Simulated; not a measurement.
# OICs3, r2SCAN with spin-orbit coupling: a self-consistent calculation at fixed positions

Program: an electronic-structure code (development build), plane waves with its own PAW datasets. The cell is a known structure type with other elements put in, at an estimated volume. It was generated, and needn't be a real material.

## Input

Lengths are in Å, energies in eV and positions fractional. Keys for the starting density, mixing and convergence are left out.

```yaml
crystal:
  lattice:
    - [5.544316, 0.0, 0.0]
    - [0.0, 5.544316, 0.0]
    - [0.0, 0.0, 5.544316]
  atoms:
    - { symbol: O, position: [0.0, 0.0, 0.0] }
    - { symbol: I, position: [0.5, 0.5, 0.5] }
    - { symbol: Cs, position: [0.5, 0.0, 0.0] }
    - { symbol: Cs, position: [0.0, 0.5, 0.0] }
    - { symbol: Cs, position: [0.0, 0.0, 0.5] }
kpoints:
  mp_grid: { grid: [3, 3, 3], shift: [0.5, 0.5, 0.5] }
magnetization:
  noncollinear: true
  spin_orbit: true
scf:
  occupations: { method: gaussian, width: 0.0374 }
hamiltonian:
  pseudopotentials: { kind: paw_fr }
  xc: r2scan
basis:
  ecutwfc: 500
```

## Result

- Free energy: -25107.7756 eV per cell, -5021.5551 eV per atom (its zero depends on the PAW datasets)
- Energy extrapolated to zero smearing: -25107.7756 eV per cell
- Valence electrons: 50
- k-points at the start of the run: 4
- Spin: spinor wavefunctions, with every site's spin moment under 0.01 μB

Electrons near each atom are the smooth valence density's integral over a sphere (radii in Å: O 0.95, I 1.40, Cs 1.40). The spheres may overlap, only waves up to 11 Å⁻¹ are summed, and the values aren't ionic charges.

| Atom | Electrons |
|---|---|
| O 1 | 5.63 |
| I 2 | 15.16 |
| Cs 3 | 6.74 |
| Cs 4 | 6.74 |
| Cs 5 | 6.74 |

Long-wave Fourier components of the smooth valence density, as the integral over the cell of the density times exp(-iG·r), in electrons:

| h k l | d, Å | Re | Im |
|---|---|---|---|
| 0 0 1 | 5.544 | -2.12 | 0.00 |
| 0 1 0 | 5.544 | -2.12 | 0.00 |
| 1 0 0 | 5.544 | -2.12 | 0.00 |
| 0 1 1 | 3.920 | 13.3 | 0.00 |
| 0 1 -1 | 3.920 | 13.3 | 0.00 |
| 1 0 1 | 3.920 | 13.3 | 0.00 |
| 1 0 -1 | 3.920 | 13.3 | 0.00 |
| 1 1 0 | 3.920 | 13.3 | 0.00 |
| 1 -1 0 | 3.920 | 13.3 | 0.00 |
| 1 1 1 | 3.201 | -16.0 | 0.00 |
| 1 1 -1 | 3.201 | -16.0 | 0.00 |
| 1 -1 1 | 3.201 | -16.0 | 0.00 |
| 1 -1 -1 | 3.201 | -16.0 | 0.00 |
| 0 0 2 | 2.772 | 21.3 | 0.00 |

This state isn't known to be the ground state.
